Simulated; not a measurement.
# MnC2N2Se2, PBE: a self-consistent calculation at fixed positions

Program: an electronic-structure code (development build), plane waves with its own PAW datasets. The cell is a known structure type with other elements put in, then strained and with its atoms displaced. It was generated, and needn't be a real material.

## Input

Lengths are in Å, energies in eV and positions fractional. Keys for the starting density, mixing and convergence are left out.

```yaml
crystal:
  lattice:
    - [-0.000647, 3.896945, 0.014331]
    - [5.577488, -1.949391, 0.003713]
    - [1.667096, -0.023089, -6.263647]
  atoms:
    - { symbol: Mn, position: [0.973158, 0.973023, 0.987691] }
    - { symbol: C, position: [0.75202, 0.506926, 0.777581] }
    - { symbol: C, position: [0.248573, 0.485932, 0.211334] }
    - { symbol: "N", position: [0.835182, 0.692786, 0.810384] }
    - { symbol: "N", position: [0.147389, 0.269107, 0.160897] }
    - { symbol: Se, position: [0.584571, 0.211601, 0.731723] }
    - { symbol: Se, position: [0.378112, 0.771257, 0.273008] }
kpoints:
  mp_grid: { grid: [5, 4, 3], shift: [0.5, 0.5, 0.0] }
magnetization:
  spin_polarized: false
scf:
  occupations: { method: fermi_dirac }
  lower_state_search: "off"
hamiltonian:
  pseudopotentials: { kind: paw }
  xc: pbe
basis:
  ecutwfc: 420
```

## Result

- Free energy: -16102.2856 eV per cell, -2300.3265 eV per atom (its zero depends on the PAW datasets)
- Energy extrapolated to zero smearing: -16102.1777 eV per cell
- Valence electrons: 65
- k-points at the start of the run: 30
- Spin: not polarised

Electrons near each atom are the smooth valence density's integral over a sphere (radii in Å: Mn 1.40, C 1.06, N 1.02, Se 1.40). The spheres may overlap, only waves up to 11 Å⁻¹ are summed, and the values aren't ionic charges.

| Atom | Electrons |
|---|---|
| Mn 1 | 14.15 |
| C 2 | 5.04 |
| C 3 | 4.27 |
| N 4 | 5.45 |
| N 5 | 4.92 |
| Se 6 | 15.33 |
| Se 7 | 15.32 |

Long-wave Fourier components of the smooth valence density, as its integral over the cell times exp(-iG·r), in electrons:

| h k l | d, Å | Re | Im |
|---|---|---|---|
| 0 0 1 | 6.267 | 15.4 | 1.51 |
| 0 1 0 | 5.392 | 9.47 | 2.02 |
| 0 1 1 | 4.728 | 27.9 | 2.29 |
| 1 0 0 | 3.667 | -3.45 | -0.02 |
| 1 -1 0 | 3.663 | -0.91 | -1.52 |
| 0 1 -1 | 3.652 | -7.60 | -0.40 |
| 1 -1 -1 | 3.300 | -9.33 | -1.25 |
| 1 0 1 | 3.281 | -8.93 | 0.85 |
| 0 0 2 | 3.133 | -19.2 | 1.31 |
| 0 1 2 | 3.071 | 0.33 | 2.12 |
| 1 0 -1 | 3.060 | 36.8 | 2.56 |
| 1 -1 1 | 3.041 | 37.9 | 1.83 |
| 0 2 1 | 2.744 | 20.4 | 5.02 |
| 0 2 0 | 2.696 | -11.1 | -0.03 |

This state isn't known to be the ground state.
